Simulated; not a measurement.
# Cu4Sb4S8, a composed functional: a self-consistent calculation at fixed positions

Program: an electronic-structure code (development build), plane waves with its own PAW datasets. The cell matches entry 9009503 of the Crystallography Open Database, at 1.031 times its volume per atom.

## Input

Lengths are in Å, energies in eV and positions fractional. Keys for the starting density, mixing and convergence are left out.

```yaml
crystal:
  lattice:
    - [6.07762797, 0.0, 0.0]
    - [0.0, 3.83569446, 0.0]
    - [0.0, 0.0, 14.64752791]
  atoms:
    - { symbol: Cu, position: [0.7463, 0.75, 0.1721] }
    - { symbol: Cu, position: [0.7537, 0.25, 0.6721] }
    - { symbol: Cu, position: [0.2463, 0.75, 0.3279] }
    - { symbol: Cu, position: [0.2537, 0.25, 0.8279] }
    - { symbol: Sb, position: [0.2245, 0.25, 0.0636] }
    - { symbol: Sb, position: [0.2755, 0.75, 0.5636] }
    - { symbol: Sb, position: [0.7245, 0.25, 0.4364] }
    - { symbol: Sb, position: [0.7755, 0.75, 0.9364] }
    - { symbol: S, position: [0.624, 0.25, 0.096] }
    - { symbol: S, position: [0.876, 0.75, 0.596] }
    - { symbol: S, position: [0.124, 0.25, 0.404] }
    - { symbol: S, position: [0.376, 0.75, 0.904] }
    - { symbol: S, position: [0.131, 0.75, 0.1787] }
    - { symbol: S, position: [0.369, 0.25, 0.6787] }
    - { symbol: S, position: [0.631, 0.75, 0.3213] }
    - { symbol: S, position: [0.869, 0.25, 0.8213] }
kpoints:
  mp_grid: { grid: [3, 5, 2], shift: [0.0, 0.0, 0.0] }
magnetization:
  spin_polarized: false
scf:
  occupations: { method: fermi_dirac }
  lower_state_search: "off"
hamiltonian:
  pseudopotentials: { kind: paw }
  xc: { exchange: slater, correlation: pbe }
basis:
  ecutwfc: 420
```

## Result

- Free energy: -58033.2976 eV per cell, -3627.0811 eV per atom (its zero depends on the PAW datasets)
- Energy extrapolated to zero smearing: -58033.2877 eV per cell
- Valence electrons: 184
- k-points at the start of the run: 12
- Spin: not polarised

Electrons near each atom are the smooth valence density's integral over a sphere (radii in Å: Cu 1.40, Sb 1.40, S 1.32). The spheres may overlap, only waves up to 11 Å⁻¹ are summed, and the values aren't ionic charges.

| Atom | Electrons |
|---|---|
| Cu 1 | 18.68 |
| Cu 2 | 18.68 |
| Cu 3 | 18.68 |
| Cu 4 | 18.68 |
| Sb 5 | 12.92 |
| Sb 6 | 12.92 |
| Sb 7 | 12.92 |
| Sb 8 | 12.92 |
| S 9 | 5.27 |
| S 10 | 5.27 |
| S 11 | 5.27 |
| S 12 | 5.27 |
| S 13 | 5.27 |
| S 14 | 5.27 |
| S 15 | 5.27 |
| S 16 | 5.27 |

Long-wave Fourier components of the smooth valence density, as its integral over the cell times exp(-iG·r), in electrons:

| h k l | d, Å | Re | Im |
|---|---|---|---|
| 0 0 2 | 7.324 | -8.56 | 0.00 |
| 1 0 1 | 5.614 | 0.99 | 0.00 |
| 1 0 -1 | 5.614 | 0.99 | 0.00 |
| 1 0 2 | 4.677 | 24.6 | 0.00 |
| 1 0 -2 | 4.677 | -24.6 | 0.00 |
| 1 0 3 | 3.806 | -2.96 | 0.00 |
| 1 0 -3 | 3.806 | -2.96 | 0.00 |
| 0 1 1 | 3.711 | 44.4 | 0.00 |
| 0 1 -1 | 3.711 | -44.4 | 0.00 |
| 0 0 4 | 3.662 | -37.7 | 0.00 |
| 1 1 1 | 3.167 | -51.3 | 0.00 |
| 1 1 -1 | 3.167 | -51.3 | 0.00 |
| 1 -1 1 | 3.167 | 51.3 | 0.00 |
| 1 -1 -1 | 3.167 | 51.3 | 0.00 |

This state isn't known to be the ground state.
